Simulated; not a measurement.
# Rb2Br6Pt, PBE: a self-consistent calculation at fixed positions

Program: an electronic-structure code (development build), plane waves with its own PAW datasets. The cell is a slab in vacuum. It was generated, and needn't be a real material.

## Input

Lengths are in Å, energies in eV and positions fractional. Keys for the starting density, mixing and convergence are left out.

```yaml
crystal:
  lattice:
    - [7.461869, 0.0, 0.0]
    - [4.132349, 6.325069, 0.0]
    - [0.0, 0.0, 17.906752]
  atoms:
    - { symbol: Rb, position: [0.513634, 0.505388, 0.247248] }
    - { symbol: Rb, position: [0.808162, 0.882039, 0.073348] }
    - { symbol: Br, position: [0.518044, 0.000205, 0.24846] }
    - { symbol: Br, position: [0.866692, 0.342847, 0.081972] }
    - { symbol: Br, position: [0.34055, 0.364251, 0.091335] }
    - { symbol: Br, position: [0.021424, 0.023123, 0.241731] }
    - { symbol: Br, position: [0.003201, 0.50233, 0.237366] }
    - { symbol: Br, position: [0.368109, 0.836791, 0.090136] }
    - { symbol: Pt, position: [0.161135, 0.188803, 0.165749] }
kpoints:
  mp_grid: { grid: [3, 3, 1], shift: [0.5, 0.0, 0.0] }
magnetization:
  spin_polarized: false
scf:
  occupations: { method: fermi_dirac }
  lower_state_search: "off"
hamiltonian:
  pseudopotentials: { kind: paw }
  xc: pbe
basis:
  ecutwfc: 420
```

## Result

- Free energy: -35765.0959 eV per cell, -3973.8995 eV per atom (its zero depends on the PAW datasets)
- Energy extrapolated to zero smearing: -35765.0947 eV per cell
- Valence electrons: 78
- k-points at the start of the run: 5
- Spin: not polarised

Electrons near each atom are the smooth valence density's integral over a sphere (radii in Å: Rb 1.40, Br 1.40, Pt 1.40). The spheres may overlap, only waves up to 11 Å⁻¹ are summed, and the values aren't ionic charges.

| Atom | Electrons |
|---|---|
| Rb 1 | 7.44 |
| Rb 2 | 7.43 |
| Br 3 | 6.01 |
| Br 4 | 6.14 |
| Br 5 | 6.02 |
| Br 6 | 6.10 |
| Br 7 | 6.16 |
| Br 8 | 6.04 |
| Pt 9 | 16.99 |

Long-wave Fourier components of the smooth valence density, as its integral over the cell times exp(-iG·r), in electrons:

| h k l | d, Å | Re | Im |
|---|---|---|---|
| 0 0 1 | 17.907 | 35.4 | -59.2 |
| 0 0 2 | 8.953 | -21.8 | -40.2 |
| 1 1 0 | 6.603 | -9.49 | -13.5 |
| 0 1 0 | 6.325 | 5.83 | -14.6 |
| 1 0 0 | 6.247 | 6.28 | -11.2 |
| 1 1 1 | 6.195 | -18.0 | 1.90 |
| 1 1 -1 | 6.195 | 6.48 | -12.7 |
| 0 0 3 | 5.969 | -18.4 | -0.31 |
| 0 1 1 | 5.964 | -8.89 | -10.6 |
| 0 1 -1 | 5.964 | 16.8 | -2.65 |
| 1 0 1 | 5.898 | -6.37 | -9.63 |
| 1 0 -1 | 5.898 | 15.2 | 0.16 |
| 1 1 2 | 5.314 | -7.65 | 17.0 |
| 1 1 -2 | 5.314 | 12.4 | -0.18 |

This state isn't known to be the ground state.
